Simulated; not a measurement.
# C2GeN2S2, PBE0: a self-consistent calculation at fixed positions

Program: an electronic-structure code (development build), plane waves with its own PAW datasets. The cell is a known structure type with other elements put in, at an estimated volume. It was generated, and needn't be a real material.

## Input

Lengths are in Å, energies in eV and positions fractional. Keys for the starting density, mixing and convergence are left out.

```yaml
crystal:
  lattice:
    - [0.0, 3.982737, 0.0]
    - [5.359255, -1.991369, 0.0]
    - [0.583488, 0.0, -6.313752]
  atoms:
    - { symbol: C, position: [0.2597, 0.5194, 0.7739] }
    - { symbol: C, position: [0.7403, 0.4806, 0.2261] }
    - { symbol: Ge, position: [0.0, 0.0, 0.0] }
    - { symbol: "N", position: [0.358, 0.716, 0.8362] }
    - { symbol: "N", position: [0.642, 0.284, 0.1638] }
    - { symbol: S, position: [0.1269, 0.2538, 0.6778] }
    - { symbol: S, position: [0.8731, 0.7462, 0.3222] }
kpoints:
  mp_grid: { grid: [3, 2, 2], shift: [0, 0, 0] }
magnetization:
  spin_polarized: false
scf:
  occupations: { method: fermi_dirac, width: 0.0187 }
hamiltonian:
  pseudopotentials: { kind: paw }
  xc: pbe0
total_charge: -2
basis:
  ecutwfc: 420
```

## Result

The hybrid ran on the mesh above. Its free energy and density were then corrected to a 5×4×3 mesh, by adding the change that a PBE run showed between the two meshes.

- Free energy: -7356.8102 eV per cell, -1050.9729 eV per atom (its zero depends on the PAW datasets)
- Valence electrons: 46
- k-points at the start of the run: 8
- Spin: not polarised

Electrons near each atom are the smooth valence density's integral over a sphere (radii in Å: C 1.06, Ge 1.40, N 1.02, S 1.32). The spheres may overlap, only waves up to 11 Å⁻¹ are summed, and the values aren't ionic charges.

| Atom | Electrons |
|---|---|
| C 1 | 5.07 |
| C 2 | 5.07 |
| Ge 3 | 12.96 |
| N 4 | 5.40 |
| N 5 | 5.40 |
| S 6 | 5.97 |
| S 7 | 5.97 |

Long-wave Fourier components of the smooth valence density, as its integral over the cell times exp(-iG·r), in electrons:

| h k l | d, Å | Re | Im |
|---|---|---|---|
| 0 0 1 | 6.314 | 14.1 | 0.00 |
| 0 1 0 | 5.337 | 3.54 | 0.00 |
| 0 1 1 | 4.274 | 9.07 | 0.00 |
| 0 1 -1 | 3.902 | 10.3 | 0.00 |
| 1 -1 0 | 3.731 | 10.5 | 0.00 |
| 1 0 0 | 3.731 | 10.6 | 0.00 |
| 1 -1 -1 | 3.259 | 19.5 | 0.00 |
| 1 0 1 | 3.259 | 19.5 | 0.00 |
| 1 -1 1 | 3.168 | -6.98 | 0.00 |
| 1 0 -1 | 3.168 | -7.00 | 0.00 |
| 0 0 2 | 3.157 | -1.50 | 0.00 |
| 0 1 2 | 2.834 | 4.09 | 0.00 |
| 0 2 0 | 2.668 | 2.53 | 0.00 |
| 1 -2 0 | 2.653 | 12.0 | 0.00 |

This state isn't known to be the ground state.
